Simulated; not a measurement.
# Ti2Fe4O8, PBE +U: a self-consistent calculation at fixed positions

Program: an electronic-structure code (development build), plane waves with its own PAW datasets. The cell matches entry 9005222 of the Crystallography Open Database, at 1.041 times its volume per atom.

## Input

Lengths are in Å, energies in eV and positions fractional. Keys for the starting density, mixing and convergence are left out.

```yaml
crystal:
  lattice:
    - [0.0, 4.33010574, 4.33010574]
    - [4.33010574, 0.0, 4.33010574]
    - [4.33010574, 4.33010574, 0.0]
  atoms:
    - { symbol: Ti, position: [0.125, 0.125, 0.125] }
    - { symbol: Ti, position: [0.875, 0.875, 0.875] }
    - { symbol: Fe, position: [0.5, 0.5, 0.5] }
    - { symbol: Fe, position: [0.0, 0.5, 0.5] }
    - { symbol: Fe, position: [0.5, 0.5, 0.0] }
    - { symbol: Fe, position: [0.5, 0.0, 0.5] }
    - { symbol: O, position: [0.2602, 0.2602, 0.2602] }
    - { symbol: O, position: [0.2806, 0.7398, 0.7398] }
    - { symbol: O, position: [0.2602, 0.2602, 0.7194] }
    - { symbol: O, position: [0.7398, 0.2806, 0.7398] }
    - { symbol: O, position: [0.7194, 0.2602, 0.2602] }
    - { symbol: O, position: [0.7398, 0.7398, 0.7398] }
    - { symbol: O, position: [0.2602, 0.7194, 0.2602] }
    - { symbol: O, position: [0.7398, 0.7398, 0.2806] }
kpoints:
  mp_grid: { grid: [4, 4, 4], shift: [0.0, 0.0, 0.0] }
magnetization:
  spin_polarized: true
scf:
  occupations: { method: fermi_dirac }
hamiltonian:
  pseudopotentials: { kind: paw }
  xc: pbe
  hubbard:
    projectors: all-electron-ortho-atomic
    sites:
      - { species: Fe, l: d, u_eff: 4.14 }
      - { species: Ti, l: d, u_eff: 5.06 }
basis:
  ecutwfc: 420
```

## Result

- Free energy: -27451.2084 eV per cell, -1960.8006 eV per atom (its zero depends on the PAW datasets)
- Energy extrapolated to zero smearing: -27451.2000 eV per cell
- Valence electrons: 136
- k-points at the start of the run: 36 (the crystal's symmetry wasn't imposed)
- Spin: collinear
- Total spin moment of the cell: about 0.0 μB

Electrons near each atom are the smooth valence density's integral over a sphere (radii in Å: Ti 1.40, Fe 1.40, O 0.95). The spheres may overlap, only waves up to 11 Å⁻¹ are summed, and the values aren't ionic charges. The spin moments are the program's own, from other spheres that don't overlap.

| Atom | Electrons | Spin moment, μB |
|---|---|---|
| Ti 1 | 11.02 | 0.73 |
| Ti 2 | 11.02 | 0.73 |
| Fe 3 | 15.46 | -3.94 |
| Fe 4 | 15.69 | 3.36 |
| Fe 5 | 15.46 | -3.94 |
| Fe 6 | 15.69 | 3.36 |
| O 7 | 5.74 | -0.06 |
| O 8 | 5.74 | -0.16 |
| O 9 | 5.74 | -0.06 |
| O 10 | 5.74 | -0.16 |
| O 11 | 5.74 | -0.16 |
| O 12 | 5.74 | -0.06 |
| O 13 | 5.74 | -0.16 |
| O 14 | 5.74 | -0.06 |

Long-wave Fourier components of the smooth valence density, as its integral over the cell times exp(-iG·r), in electrons:

| h k l | d, Å | Re | Im |
|---|---|---|---|
| 0 0 1 | 5.000 | -18.4 | 0.00 |
| 0 1 0 | 5.000 | -18.1 | 0.00 |
| 1 0 0 | 5.000 | -18.1 | 0.00 |
| 1 1 1 | 5.000 | 18.4 | 0.00 |
| 1 1 0 | 4.330 | -0.41 | 0.00 |
| 0 1 -1 | 3.062 | 15.2 | 0.00 |
| 1 0 -1 | 3.062 | 15.2 | 0.00 |
| 1 1 2 | 3.062 | -15.5 | 0.00 |
| 1 -1 0 | 3.062 | 14.7 | 0.00 |
| 1 2 1 | 3.062 | -15.2 | 0.00 |
| 2 1 1 | 3.062 | -15.2 | 0.00 |
| 0 1 2 | 2.611 | -28.6 | 0.00 |
| 0 2 1 | 2.611 | -28.9 | 0.00 |
| 1 0 2 | 2.611 | -28.6 | 0.00 |

This state isn't known to be the ground state.
